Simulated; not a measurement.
# GeCu2S4Cd, r2SCAN with spin-orbit coupling: a self-consistent calculation at fixed positions

Program: an electronic-structure code (development build), plane waves with its own PAW datasets. The cell is a crystal's, with a point defect. It was generated, and needn't be a real material.

## Input

Lengths are in Å, energies in eV and positions fractional. Keys for the starting density, mixing and convergence are left out.

```yaml
crystal:
  lattice:
    - [-0.072609, 5.585149, 0.0539]
    - [5.698525, -0.072609, 0.078739]
    - [2.737254, 2.704448, -5.384009]
  atoms:
    - { symbol: Ge, position: [0.504141, 0.493321, 0.008303] }
    - { symbol: Cu, position: [0.250738, 0.745707, 0.509516], spin: 1, spin_axis: [0.41363, 0.40867, -0.81358] }
    - { symbol: Cu, position: [0.738785, 0.242435, 0.515217], spin: 1, spin_axis: [0.41363, 0.40867, -0.81358] }
    - { symbol: S, position: [0.394375, 0.406342, 0.726683] }
    - { symbol: Cd, position: [0.602687, 0.146165, 0.255243] }
    - { symbol: S, position: [0.851254, 0.840469, 0.750564] }
    - { symbol: S, position: [0.157771, 0.610284, 0.261951] }
    - { symbol: S, position: [0.014233, 0.998777, 0.01245] }
kpoints:
  mp_grid: { grid: [4, 4, 4], shift: [0.5, 0.0, 0.0] }
magnetization:
  noncollinear: true
  spin_orbit: true
scf:
  occupations: { method: fermi_dirac }
hamiltonian:
  pseudopotentials: { kind: paw_fr }
  xc: r2scan
basis:
  ecutwfc: 500
```

## Result

- Free energy: -29439.1958 eV per cell, -3679.8995 eV per atom (its zero depends on the PAW datasets)
- Energy extrapolated to zero smearing: -29439.1239 eV per cell
- Valence electrons: 96
- k-points at the start of the run: 64
- Spin: spinor wavefunctions
- Total spin moment of the cell: about (0.0, 0.0, -0.1) μB

Electrons near each atom are the smooth valence density's integral over a sphere (radii in Å: Ge 1.40, Cu 1.40, S 1.32, Cd 1.40). The spheres may overlap, only waves up to 11 Å⁻¹ are summed, and the values aren't ionic charges. The spin moments are the program's own, under a smooth weight round each atom that overlaps its neighbours', so an atom can show some of a neighbour's spin and they needn't add up to the total.

| Atom | Electrons | Spin moment (x, y, z), μB |
|---|---|---|
| Ge 1 | 13.21 | 0.00, 0.00, 0.00 |
| Cu 2 | 18.61 | 0.00, 0.00, 0.00 |
| Cu 3 | 18.42 | 0.00, 0.00, 0.00 |
| S 4 | 5.28 | 0.00, 0.00, 0.00 |
| Cd 5 | 19.03 | 0.00, 0.00, 0.00 |
| S 6 | 5.31 | 0.01, 0.01, -0.01 |
| S 7 | 5.29 | 0.01, 0.01, -0.01 |
| S 8 | 5.04 | 0.02, 0.02, -0.03 |

Long-wave Fourier components of the smooth valence density, as the integral over the cell of the density times exp(-iG·r), in electrons:

| h k l | d, Å | Re | Im |
|---|---|---|---|
| 0 0 1 | 5.448 | -19.4 | -11.1 |
| 0 1 0 | 5.107 | -1.42 | -9.85 |
| 1 0 0 | 5.009 | -20.8 | 7.25 |
| 0 1 1 | 4.990 | -18.7 | -7.78 |
| 1 0 1 | 4.929 | -0.33 | 10.8 |
| 1 -1 0 | 4.040 | -28.9 | -4.11 |
| 1 1 1 | 3.936 | -5.45 | -2.55 |
| 1 -1 1 | 3.254 | 40.1 | 17.9 |
| 1 1 0 | 3.242 | 42.9 | 24.6 |
| 1 -1 -1 | 3.236 | 46.0 | -20.1 |
| 1 1 2 | 3.141 | 41.4 | -25.9 |
| 0 1 -1 | 3.102 | 2.45 | 6.58 |
| 1 0 -1 | 3.072 | -10.2 | -8.95 |
| 0 1 2 | 3.024 | -13.3 | 9.45 |

This state isn't known to be the ground state.
